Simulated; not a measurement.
# NaScO2, PBE: a self-consistent calculation at fixed positions

Program: an electronic-structure code (development build), plane waves with its own PAW datasets. The cell matches entry 1537430 of the Crystallography Open Database, at 1.011 times its volume per atom.

## Input

Lengths are in Å, energies in eV and positions fractional. Keys for the starting density, mixing and convergence are left out.

```yaml
crystal:
  lattice:
    - [3.17779, 0.0, 0.0]
    - [-1.588895, 2.75205, 0.0]
    - [0.0, -1.834697, 5.443525]
  atoms:
    - { symbol: Na, position: [0.5, 0.0, 0.5] }
    - { symbol: Sc, position: [0.0, 0.0, 0.0] }
    - { symbol: O, position: [0.262, 0.524, 0.786] }
    - { symbol: O, position: [0.738, 0.476, 0.214] }
kpoints:
  mp_grid: { grid: [7, 7, 4], shift: [0.0, 0.5, 0.0] }
magnetization:
  spin_polarized: false
scf:
  occupations: { method: fermi_dirac }
  lower_state_search: "off"
hamiltonian:
  pseudopotentials: { kind: paw }
  xc: pbe
basis:
  ecutwfc: 420
```

## Result

- Free energy: -4763.4750 eV per cell, -1190.8688 eV per atom (its zero depends on the PAW datasets)
- Energy extrapolated to zero smearing: -4763.4750 eV per cell
- Valence electrons: 32
- k-points at the start of the run: 60
- Spin: not polarised

Electrons near each atom are the smooth valence density's integral over a sphere (radii in Å: Na 1.40, Sc 1.40, O 0.95). The spheres may overlap, only waves up to 11 Å⁻¹ are summed, and the values aren't ionic charges.

| Atom | Electrons |
|---|---|
| Na 1 | 8.48 |
| Sc 2 | 9.91 |
| O 3 | 5.69 |
| O 4 | 5.69 |

Long-wave Fourier components of the smooth valence density, as its integral over the cell times exp(-iG·r), in electrons:

| h k l | d, Å | Re | Im |
|---|---|---|---|
| 0 0 1 | 5.444 | 3.44 | 0.00 |
| 0 0 2 | 2.722 | 4.56 | 0.00 |
| 1 0 0 | 2.714 | -1.29 | 0.00 |
| 1 -1 0 | 2.714 | -1.29 | 0.00 |
| 0 1 -1 | 2.714 | -1.29 | 0.00 |
| 1 0 -1 | 2.608 | 3.71 | 0.00 |
| 1 -1 1 | 2.608 | 3.71 | 0.00 |
| 0 1 0 | 2.608 | 3.71 | 0.00 |
| 1 0 1 | 2.282 | 17.5 | 0.00 |
| 1 -1 -1 | 2.282 | 17.5 | 0.00 |
| 0 1 -2 | 2.282 | 17.5 | 0.00 |
| 1 0 -2 | 2.105 | -3.56 | 0.00 |
| 1 -1 2 | 2.105 | -3.56 | 0.00 |
| 0 1 1 | 2.105 | -3.56 | 0.00 |

This state isn't known to be the ground state.
